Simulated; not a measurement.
# Y6Al2B6, r2SCAN: a self-consistent calculation at fixed positions

Program: an electronic-structure code (development build), plane waves with its own PAW datasets. The cell is a slab in vacuum. It was generated, and needn't be a real material.

## Input

Lengths are in Å, energies in eV and positions fractional. Keys for the starting density, mixing and convergence are left out.

```yaml
crystal:
  lattice:
    - [6.950917, 0.0, 0.0]
    - [0.426827, -9.537494, 0.0]
    - [0.0, 0.0, 13.4176]
  atoms:
    - { symbol: "Y", position: [0.489197, 0.199081, 0.068305] }
    - { symbol: "Y", position: [0.014318, 0.210475, 0.061927] }
    - { symbol: "Y", position: [0.995823, 0.806708, 0.063666] }
    - { symbol: "Y", position: [0.510902, 0.810732, 0.06433] }
    - { symbol: "Y", position: [0.241709, 0.470779, 0.19932] }
    - { symbol: "Y", position: [0.736592, 0.551709, 0.200309] }
    - { symbol: Al, position: [0.234062, 0.029591, 0.200771] }
    - { symbol: Al, position: [0.730132, 0.000762, 0.198091] }
    - { symbol: B, position: [0.489006, 0.574035, 0.063333] }
    - { symbol: B, position: [0.012664, 0.576539, 0.054291] }
    - { symbol: B, position: [0.988896, 0.442346, 0.060195] }
    - { symbol: B, position: [0.496211, 0.435225, 0.06423] }
    - { symbol: B, position: [0.23632, 0.218437, 0.197559] }
    - { symbol: B, position: [0.741438, 0.804591, 0.199536] }
kpoints:
  mp_grid: { grid: [3, 2, 1], shift: [0.5, 0.0, 0.0] }
magnetization:
  spin_polarized: false
scf:
  occupations: { method: fermi_dirac }
  lower_state_search: "off"
hamiltonian:
  pseudopotentials: { kind: paw }
  xc: r2scan
basis:
  ecutwfc: 500
```

## Result

- Free energy: -25160.7127 eV per cell, -1797.1938 eV per atom (its zero depends on the PAW datasets)
- Energy extrapolated to zero smearing: -25160.5186 eV per cell
- Valence electrons: 90
- k-points at the start of the run: 4
- Spin: not polarised

Electrons near each atom are the smooth valence density's integral over a sphere (radii in Å: Y 1.40, Al 1.40, B 1.15). The spheres may overlap, only waves up to 11 Å⁻¹ are summed, and the values aren't ionic charges.

| Atom | Electrons |
|---|---|
| Y 1 | 9.06 |
| Y 2 | 9.08 |
| Y 3 | 9.03 |
| Y 4 | 9.04 |
| Y 5 | 8.95 |
| Y 6 | 8.92 |
| Al 7 | 2.28 |
| Al 8 | 2.21 |
| B 9 | 3.37 |
| B 10 | 3.41 |
| B 11 | 3.42 |
| B 12 | 3.37 |
| B 13 | 2.93 |
| B 14 | 2.85 |

Long-wave Fourier components of the smooth valence density, as its integral over the cell times exp(-iG·r), in electrons:

| h k l | d, Å | Re | Im |
|---|---|---|---|
| 0 0 1 | 13.418 | 59.6 | -51.7 |
| 0 1 0 | 9.537 | -10.1 | 0.68 |
| 0 1 1 | 7.774 | -1.84 | 10.3 |
| 0 1 -1 | 7.774 | -2.83 | -9.88 |
| 1 0 0 | 6.944 | -0.27 | -0.89 |
| 0 0 2 | 6.709 | 10.3 | -51.3 |
| 1 0 1 | 6.167 | -0.19 | -0.03 |
| 1 0 -1 | 6.167 | 0.46 | -1.62 |
| 1 1 0 | 5.737 | -12.3 | 0.25 |
| 1 -1 0 | 5.498 | 10.8 | 1.46 |
| 0 1 2 | 5.487 | 9.47 | 4.81 |
| 0 1 -2 | 5.487 | 9.34 | -5.54 |
| 1 1 1 | 5.275 | -4.93 | 9.92 |
| 1 1 -1 | 5.275 | -5.51 | -9.58 |

This state isn't known to be the ground state.
